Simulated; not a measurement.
# Sm3Mg3Pt3, a composed functional +U: a self-consistent calculation at fixed positions

Program: an electronic-structure code (development build), plane waves with its own PAW datasets. The cell is a known structure type with other elements put in, at an estimated volume. It was generated, and needn't be a real material.

## Input

Lengths are in Å, energies in eV and positions fractional. Keys for the starting density, mixing and convergence are left out.

```yaml
crystal:
  lattice:
    - [7.464483, 0.0, 0.0]
    - [-3.732242, 6.464437, 0.0]
    - [0.0, 0.0, 4.094284]
  atoms:
    - { symbol: Sm, position: [0.5862, 0.0, 0.0] }
    - { symbol: Sm, position: [0.4138, 0.4138, 0.0] }
    - { symbol: Sm, position: [0.0, 0.5862, 0.0] }
    - { symbol: Mg, position: [0.2391, 0.0, 0.5] }
    - { symbol: Mg, position: [0.7609, 0.7609, 0.5] }
    - { symbol: Mg, position: [0.0, 0.2391, 0.5] }
    - { symbol: Pt, position: [0.0, 0.0, 0.0] }
    - { symbol: Pt, position: [0.6667, 0.3333, 0.5] }
    - { symbol: Pt, position: [0.3333, 0.6667, 0.5] }
kpoints:
  mp_grid: { grid: [3, 3, 5], shift: [0.0, 0.0, 0.5] }
magnetization:
  spin_polarized: false
scf:
  occupations: { method: gaussian, width: 0.2042 }
hamiltonian:
  pseudopotentials: { kind: paw }
  xc: { exchange: r2scan, correlation: pbe }
  hubbard:
    projectors: all-electron-ortho-atomic
    sites: [{ species: Sm, l: f, u_eff: 7.3 }]
basis:
  ecutwfc: 500
```

## Result

- Free energy: -68144.6049 eV per cell, -7571.6228 eV per atom (its zero depends on the PAW datasets)
- Energy extrapolated to zero smearing: -68144.5667 eV per cell
- Valence electrons: 132
- k-points at the start of the run: 23 (the crystal's symmetry wasn't imposed)
- Spin: not polarised

Electrons near each atom are the smooth valence density's integral over a sphere (radii in Å: Sm 1.40, Mg 1.40, Pt 1.40). The spheres may overlap, only waves up to 11 Å⁻¹ are summed, and the values aren't ionic charges.

| Atom | Electrons |
|---|---|
| Sm 1 | 13.89 |
| Sm 2 | 13.89 |
| Sm 3 | 13.89 |
| Mg 4 | 9.06 |
| Mg 5 | 9.06 |
| Mg 6 | 9.06 |
| Pt 7 | 17.13 |
| Pt 8 | 17.07 |
| Pt 9 | 17.07 |

Eigenvalues of the Hubbard occupation matrices (for one spin):

- Sm 1 4f: 0.00 0.00 0.00 0.00 0.98 0.98 0.98
- Sm 2 4f: 0.00 0.00 0.00 0.00 0.98 0.98 0.98
- Sm 3 4f: 0.00 0.00 0.00 0.00 0.98 0.98 0.98

Long-wave Fourier components of the smooth valence density, as its integral over the cell times exp(-iG·r), in electrons:

| h k l | d, Å | Re | Im |
|---|---|---|---|
| 0 1 0 | 6.464 | 0.57 | 0.00 |
| 1 -1 0 | 6.464 | 0.55 | 0.00 |
| 1 0 0 | 6.464 | 0.57 | 0.00 |
| 0 0 1 | 4.094 | -4.24 | 0.00 |
| 1 -2 0 | 3.732 | 19.2 | 5.75 |
| 1 1 0 | 3.732 | 19.2 | 5.75 |
| 2 -1 0 | 3.732 | 19.2 | -5.75 |
| 0 1 1 | 3.459 | 8.98 | 0.00 |
| 0 1 -1 | 3.459 | 8.99 | 0.00 |
| 1 -1 1 | 3.459 | 9.00 | 0.00 |
| 1 -1 -1 | 3.459 | 9.00 | 0.00 |
| 1 0 1 | 3.459 | 8.98 | 0.00 |
| 1 0 -1 | 3.459 | 8.99 | 0.00 |
| 0 2 0 | 3.232 | 11.1 | 0.00 |

This state isn't known to be the ground state.
